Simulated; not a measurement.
# Br4RhK2, ωPBEh: a self-consistent calculation at fixed positions

Program: an electronic-structure code (development build), plane waves with its own PAW datasets. The cell is a known structure type with other elements put in, then strained and with its atoms displaced. It was generated, and needn't be a real material.

## Input

Lengths are in Å, energies in eV and positions fractional. Keys for the starting density, mixing and convergence are left out.

```yaml
crystal:
  lattice:
    - [7.167576, -0.06827, 0.05179]
    - [-0.06827, 7.044383, 0.026723]
    - [0.03012, 0.015542, 4.210605]
  atoms:
    - { symbol: Br, position: [0.242597, 0.263309, 0.970417] }
    - { symbol: Br, position: [0.746768, 0.208809, 0.001638] }
    - { symbol: Br, position: [0.769806, 0.747422, 0.998255] }
    - { symbol: Br, position: [0.251126, 0.796229, 0.949849] }
    - { symbol: Rh, position: [0.021983, 0.002469, 0.962694] }
    - { symbol: K, position: [0.505953, 0.994222, 0.493206] }
    - { symbol: K, position: [0.987224, 0.48513, 0.530822] }
kpoints:
  mp_grid: { grid: [2, 2, 3], shift: [0, 0, 0] }
magnetization:
  spin_polarized: false
scf:
  occupations: { method: gaussian, width: 0.0111 }
hamiltonian:
  pseudopotentials: { kind: paw }
  xc: wpbeh
basis:
  ecutwfc: 420
```

## Result

The hybrid ran on the mesh above. Its free energy and density were then corrected to a 3×3×4 mesh, by adding the change that a PBE run showed between the two meshes.

- Free energy: -20626.7092 eV per cell, -2946.6727 eV per atom (its zero depends on the PAW datasets)
- Valence electrons: 63
- k-points at the start of the run: 8
- Spin: not polarised

Electrons near each atom are the smooth valence density's integral over a sphere (radii in Å: Br 1.40, Rh 1.40, K 1.40). The spheres may overlap, only waves up to 11 Å⁻¹ are summed, and the values aren't ionic charges.

| Atom | Electrons |
|---|---|
| Br 1 | 6.20 |
| Br 2 | 6.16 |
| Br 3 | 6.15 |
| Br 4 | 6.32 |
| Rh 5 | 16.34 |
| K 6 | 7.87 |
| K 7 | 7.85 |

Long-wave Fourier components of the smooth valence density, as its integral over the cell times exp(-iG·r), in electrons:

| h k l | d, Å | Re | Im |
|---|---|---|---|
| 1 0 0 | 7.166 | 16.2 | -1.20 |
| 0 1 0 | 7.043 | 18.1 | -0.75 |
| 1 -1 0 | 5.072 | 0.48 | -1.43 |
| 1 1 0 | 4.975 | -0.43 | -2.69 |
| 0 0 1 | 4.210 | 17.9 | 6.26 |
| 1 0 1 | 3.653 | 14.7 | 2.16 |
| 0 1 1 | 3.626 | 13.0 | 1.71 |
| 1 0 -1 | 3.607 | 10.1 | -6.23 |
| 0 1 -1 | 3.602 | 13.6 | -1.70 |
| 2 0 0 | 3.583 | 8.15 | -2.37 |
| 0 2 0 | 3.522 | 9.68 | 1.84 |
| 1 -1 1 | 3.247 | 22.3 | -0.49 |
| 1 1 1 | 3.239 | 21.9 | 1.74 |
| 1 -1 -1 | 3.232 | 21.1 | -3.43 |

This state isn't known to be the ground state.
